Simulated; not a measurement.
# Te8Sb4Ag4Se, a composed functional: a self-consistent calculation at fixed positions

Program: an electronic-structure code (development build), plane waves with its own PAW datasets. The cell is a crystal's, with a point defect. It was generated, and needn't be a real material.

## Input

Lengths are in Å, energies in eV and positions fractional. Keys for the starting density, mixing and convergence are left out.

```yaml
crystal:
  lattice:
    - [4.325911, 0.007926, -6.1058]
    - [0.003135, 8.626401, -0.008992]
    - [4.337383, -0.004791, 6.113912]
  atoms:
    - { symbol: Te, position: [0.000827, 0.996172, 0.996989] }
    - { symbol: Te, position: [0.010414, 0.502657, 0.013224] }
    - { symbol: Te, position: [0.488625, 0.999253, 0.499471] }
    - { symbol: Te, position: [0.501508, 0.530145, 0.501841] }
    - { symbol: Te, position: [0.97351, 0.251675, 0.492477] }
    - { symbol: Te, position: [0.983873, 0.739291, 0.487359] }
    - { symbol: Te, position: [0.489318, 0.251758, 0.989473] }
    - { symbol: Te, position: [0.486762, 0.743105, 0.977199] }
    - { symbol: Sb, position: [0.25008, 0.005709, 0.755999] }
    - { symbol: Sb, position: [0.224187, 0.499784, 0.727306] }
    - { symbol: Sb, position: [0.729632, 0.993599, 0.241666] }
    - { symbol: Sb, position: [0.738691, 0.488656, 0.246105] }
    - { symbol: Ag, position: [0.285397, 0.240542, 0.254959] }
    - { symbol: Ag, position: [0.236879, 0.743973, 0.247282] }
    - { symbol: Ag, position: [0.745334, 0.243949, 0.738211] }
    - { symbol: Ag, position: [0.767423, 0.75442, 0.751057] }
    - { symbol: Se, position: [0.661756, 0.463184, 0.892721] }
kpoints:
  mp_grid: { grid: [3, 2, 3], shift: [0.5, 0.0, 0.0] }
magnetization:
  spin_polarized: false
scf:
  occupations: { method: methfessel_paxton, width: 0.0644 }
  lower_state_search: "off"
hamiltonian:
  pseudopotentials: { kind: paw }
  xc: { exchange: r2scan, correlation: pbe }
total_charge: -1
basis:
  ecutwfc: 500
```

## Result

- Free energy: -117826.4611 eV per cell, -6930.9683 eV per atom (its zero depends on the PAW datasets)
- Energy extrapolated to zero smearing: -117826.4611 eV per cell
- Valence electrons: 281
- k-points at the start of the run: 10
- Spin: not polarised

Electrons near each atom are the smooth valence density's integral over a sphere (radii in Å: Te 1.40, Sb 1.40, Ag 1.40, Se 1.40). The spheres may overlap, only waves up to 11 Å⁻¹ are summed, and the values aren't ionic charges.

| Atom | Electrons |
|---|---|
| Te 1 | 14.11 |
| Te 2 | 14.19 |
| Te 3 | 14.12 |
| Te 4 | 14.14 |
| Te 5 | 14.12 |
| Te 6 | 14.13 |
| Te 7 | 14.24 |
| Te 8 | 14.12 |
| Sb 9 | 12.97 |
| Sb 10 | 13.02 |
| Sb 11 | 12.93 |
| Sb 12 | 13.13 |
| Ag 13 | 17.94 |
| Ag 14 | 17.97 |
| Ag 15 | 18.09 |
| Ag 16 | 17.98 |
| Se 17 | 15.58 |

Long-wave Fourier components of the smooth valence density, as its integral over the cell times exp(-iG·r), in electrons:

| h k l | d, Å | Re | Im |
|---|---|---|---|
| 0 1 0 | 8.626 | -14.7 | -0.90 |
| 0 0 1 | 7.074 | 9.45 | 9.36 |
| 1 0 0 | 7.061 | -9.42 | 12.6 |
| 1 0 -1 | 6.110 | 18.5 | 7.04 |
| 0 1 -1 | 5.471 | -9.36 | 4.04 |
| 1 1 0 | 5.469 | 7.96 | -4.26 |
| 0 1 1 | 5.468 | -6.53 | -8.89 |
| 1 -1 0 | 5.459 | -0.39 | -18.4 |
| 1 1 -1 | 4.991 | -0.34 | -10.1 |
| 1 -1 -1 | 4.981 | 3.98 | -17.3 |
| 1 0 1 | 4.332 | -28.2 | 2.93 |
| 0 2 0 | 4.313 | -5.88 | -2.09 |
| 1 1 1 | 3.872 | 15.8 | 1.03 |
| 1 -1 1 | 3.870 | 8.62 | -7.53 |

This state isn't known to be the ground state.
